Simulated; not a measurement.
# K2CdSe2O6, PBE: a self-consistent calculation at fixed positions

Program: an electronic-structure code (development build), plane waves with its own PAW datasets. The cell is strained, with displaced atoms. It was generated, and needn't be a real material.

## Input

Lengths are in Å, energies in eV and positions fractional. Keys for the starting density, mixing and convergence are left out.

```yaml
crystal:
  lattice:
    - [5.830037, 0.100467, -0.044855]
    - [-2.828011, 4.728476, -0.172677]
    - [-0.107731, -3.435555, 6.401446]
  atoms:
    - { symbol: K, position: [0.797141, 0.596101, 0.402487] }
    - { symbol: K, position: [0.174462, 0.377083, 0.590676] }
    - { symbol: Cd, position: [0.005201, 0.005134, 0.007452] }
    - { symbol: Se, position: [0.60721, 0.231756, 0.870517] }
    - { symbol: Se, position: [0.370689, 0.75455, 0.120264] }
    - { symbol: O, position: [0.738428, 0.015747, 0.765918] }
    - { symbol: O, position: [0.741147, 0.48656, 0.757727] }
    - { symbol: O, position: [0.27155, 0.995826, 0.743128] }
    - { symbol: O, position: [0.273817, 0.999367, 0.245691] }
    - { symbol: O, position: [0.713163, 0.969363, 0.239869] }
    - { symbol: O, position: [0.261024, 0.518791, 0.23486] }
kpoints:
  mp_grid: { grid: [4, 5, 3], shift: [0.5, 0.5, 0.5] }
magnetization:
  spin_polarized: false
scf:
  occupations: { method: fermi_dirac }
  lower_state_search: "off"
hamiltonian:
  pseudopotentials: { kind: paw }
  xc: pbe
basis:
  ecutwfc: 420
```

## Result

- Free energy: -25671.3565 eV per cell, -2333.7597 eV per atom (its zero depends on the PAW datasets)
- Energy extrapolated to zero smearing: -25671.3565 eV per cell
- Valence electrons: 106
- k-points at the start of the run: 30
- Spin: not polarised

Electrons near each atom are the smooth valence density's integral over a sphere (radii in Å: K 1.40, Cd 1.40, Se 1.40, O 0.95). The spheres may overlap, only waves up to 11 Å⁻¹ are summed, and the values aren't ionic charges.

| Atom | Electrons |
|---|---|
| K 1 | 7.84 |
| K 2 | 7.84 |
| Cd 3 | 18.73 |
| Se 4 | 16.98 |
| Se 5 | 17.14 |
| O 6 | 5.78 |
| O 7 | 5.68 |
| O 8 | 5.79 |
| O 9 | 5.81 |
| O 10 | 5.77 |
| O 11 | 5.76 |

Long-wave Fourier components of the smooth valence density, as its integral over the cell times exp(-iG·r), in electrons:

| h k l | d, Å | Re | Im |
|---|---|---|---|
| 0 0 1 | 6.255 | 27.0 | -0.51 |
| 1 0 0 | 4.811 | -1.42 | -1.43 |
| 0 1 -1 | 4.709 | 0.84 | 0.29 |
| 1 -1 0 | 4.704 | -1.65 | -0.45 |
| 1 0 -1 | 4.551 | 14.9 | -0.86 |
| 1 -1 1 | 4.395 | 15.7 | -0.53 |
| 0 1 0 | 4.117 | 18.1 | -0.45 |
| 0 1 -2 | 3.486 | -14.9 | 0.51 |
| 1 0 1 | 3.348 | -15.5 | -1.58 |
| 1 -1 -1 | 3.338 | -14.7 | 2.32 |
| 0 0 2 | 3.128 | -9.38 | -1.84 |
| 1 0 -2 | 3.094 | 43.9 | 1.35 |
| 1 -1 2 | 3.023 | 41.0 | 0.51 |
| 2 -1 0 | 2.913 | 35.5 | 2.92 |

This state isn't known to be the ground state.
